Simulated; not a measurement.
# NEr3In, PBE0: a self-consistent calculation at fixed positions

Program: an electronic-structure code (development build), plane waves with its own PAW datasets. The cell matches entry 1533901 of the Crystallography Open Database, at 1.039 times its volume per atom.

## Input

Lengths are in Å, energies in eV and positions fractional. Keys for the starting density, mixing and convergence are left out.

```yaml
crystal:
  lattice:
    - [4.797927, 0.0, 0.0]
    - [0.0, 4.797927, 0.0]
    - [0.0, 0.0, 4.797927]
  atoms:
    - { symbol: "N", position: [0.5, 0.5, 0.5], spin: 0.0 }
    - { symbol: Er, position: [0.5, 0.5, 0.0], spin: 3.0 }
    - { symbol: Er, position: [0.0, 0.5, 0.5], spin: -3.0 }
    - { symbol: Er, position: [0.5, 0.0, 0.5], spin: 3.0 }
    - { symbol: In, position: [0.0, 0.0, 0.0], spin: 0.0 }
kpoints:
  mp_grid: { grid: [2, 2, 2], shift: [0, 0, 0] }
magnetization:
  spin_polarized: true
scf:
  occupations: { method: fermi_dirac }
hamiltonian:
  pseudopotentials: { kind: paw }
  xc: pbe0
basis:
  ecutwfc: 420
```

## Result

The hybrid ran on the mesh above. Its free energy and density were then corrected to a 4×4×4 mesh, by adding the change that a PBE run showed between the two meshes.

- Free energy: -42246.1931 eV per cell, -8449.2386 eV per atom (its zero depends on the PAW datasets)
- Valence electrons: 84
- Spin: collinear
- Total spin moment of the cell: about 3.0 μB

Electrons near each atom are the smooth valence density's integral over a sphere (radii in Å: N 1.02, Er 1.40, In 1.40). The spheres may overlap, only waves up to 11 Å⁻¹ are summed, and the values aren't ionic charges. The spin moments are the program's own, from other spheres that don't overlap.

| Atom | Electrons | Spin moment, μB |
|---|---|---|
| N 1 | 4.87 | -0.01 |
| Er 2 | 19.86 | 3.00 |
| Er 3 | 19.87 | -3.03 |
| Er 4 | 19.87 | 3.02 |
| In 5 | 11.54 | -0.01 |

Long-wave Fourier components of the smooth valence density, as its integral over the cell times exp(-iG·r), in electrons:

| h k l | d, Å | Re | Im |
|---|---|---|---|
| 0 0 1 | 4.798 | -12.2 | 0.00 |
| 0 1 0 | 4.798 | -12.2 | 0.00 |
| 1 0 0 | 4.798 | -12.2 | 0.00 |
| 0 1 1 | 3.393 | -3.18 | 0.00 |
| 0 1 -1 | 3.393 | -3.18 | 0.00 |
| 1 0 1 | 3.393 | -3.18 | 0.00 |
| 1 0 -1 | 3.393 | -3.18 | 0.00 |
| 1 1 0 | 3.393 | -3.19 | 0.00 |
| 1 -1 0 | 3.393 | -3.19 | 0.00 |
| 1 1 1 | 2.770 | 44.4 | 0.00 |
| 1 1 -1 | 2.770 | 44.4 | 0.00 |
| 1 -1 1 | 2.770 | 44.4 | 0.00 |
| 1 -1 -1 | 2.770 | 44.4 | 0.00 |
| 0 0 2 | 2.399 | 45.0 | 0.00 |

This state isn't known to be the ground state. A hybrid can settle in a wrong state on a partly filled d or f shell, so these values are doubtful.
